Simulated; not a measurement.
# Co3As3Mn3, r2SCAN: a self-consistent calculation at fixed positions

Program: an electronic-structure code (development build), plane waves with its own PAW datasets. The cell is a known structure type with other elements put in, then strained and with its atoms displaced. It was generated, and needn't be a real material.

## Input

Lengths are in Å, energies in eV and positions fractional. Keys for the starting density, mixing and convergence are left out.

```yaml
crystal:
  lattice:
    - [6.262931, 0.012545, -0.094105]
    - [-3.120602, 5.448056, 0.03364]
    - [-0.05325, -0.008763, 3.499485]
  atoms:
    - { symbol: Co, position: [0.256694, 0.988176, 0.987716] }
    - { symbol: Co, position: [0.739831, 0.73774, 0.005374] }
    - { symbol: Co, position: [0.999375, 0.259621, 0.981124] }
    - { symbol: As, position: [0.341316, 0.677636, 0.002492] }
    - { symbol: As, position: [0.658536, 0.323767, 0.007354] }
    - { symbol: As, position: [0.9896, 0.995819, 0.479988] }
    - { symbol: Mn, position: [0.60434, 0.010846, 0.501278] }
    - { symbol: Mn, position: [0.412701, 0.412378, 0.50818] }
    - { symbol: Mn, position: [0.99756, 0.586686, 0.494986] }
kpoints:
  mp_grid: { grid: [4, 4, 5], shift: [0.5, 0.0, 0.5] }
magnetization:
  spin_polarized: false
scf:
  occupations: { method: cold, width: 0.0276 }
  lower_state_search: "off"
hamiltonian:
  pseudopotentials: { kind: paw }
  xc: r2scan
basis:
  ecutwfc: 500
```

## Result

- Free energy: -41696.8863 eV per cell, -4632.9874 eV per atom (its zero depends on the PAW datasets)
- Energy extrapolated to zero smearing: -41696.8864 eV per cell
- Valence electrons: 141
- k-points at the start of the run: 40
- Spin: not polarised

Electrons near each atom are the smooth valence density's integral over a sphere (radii in Å: Co 1.39, As 1.40, Mn 1.40). The spheres may overlap, only waves up to 11 Å⁻¹ are summed, and the values aren't ionic charges.

| Atom | Electrons |
|---|---|
| Co 1 | 16.98 |
| Co 2 | 17.01 |
| Co 3 | 16.93 |
| As 4 | 14.53 |
| As 5 | 14.53 |
| As 6 | 14.62 |
| Mn 7 | 14.56 |
| Mn 8 | 14.42 |
| Mn 9 | 14.43 |

Long-wave Fourier components of the smooth valence density, as the integral over the cell of the density times exp(-iG·r), in electrons:

| h k l | d, Å | Re | Im |
|---|---|---|---|
| 0 1 0 | 5.454 | 5.32 | 0.55 |
| 1 0 0 | 5.439 | 4.05 | 2.27 |
| 1 -1 0 | 5.421 | 3.28 | 0.60 |
| 0 0 1 | 3.498 | 17.6 | 0.45 |
| 1 1 0 | 3.150 | 5.27 | -4.77 |
| 1 -2 0 | 3.139 | 0.78 | -6.40 |
| 2 -1 0 | 3.130 | 1.83 | 7.56 |
| 1 0 -1 | 2.981 | -4.91 | -1.40 |
| 1 -1 -1 | 2.972 | -1.83 | 0.02 |
| 0 1 -1 | 2.951 | -2.72 | 1.71 |
| 0 1 1 | 2.938 | 1.41 | 1.39 |
| 1 -1 1 | 2.908 | -3.67 | -1.64 |
| 1 0 1 | 2.905 | -0.89 | -1.95 |
| 0 2 0 | 2.727 | 4.68 | 0.69 |

This state isn't known to be the ground state. Spin polarisation was switched off, and a magnetic state may lie much lower.
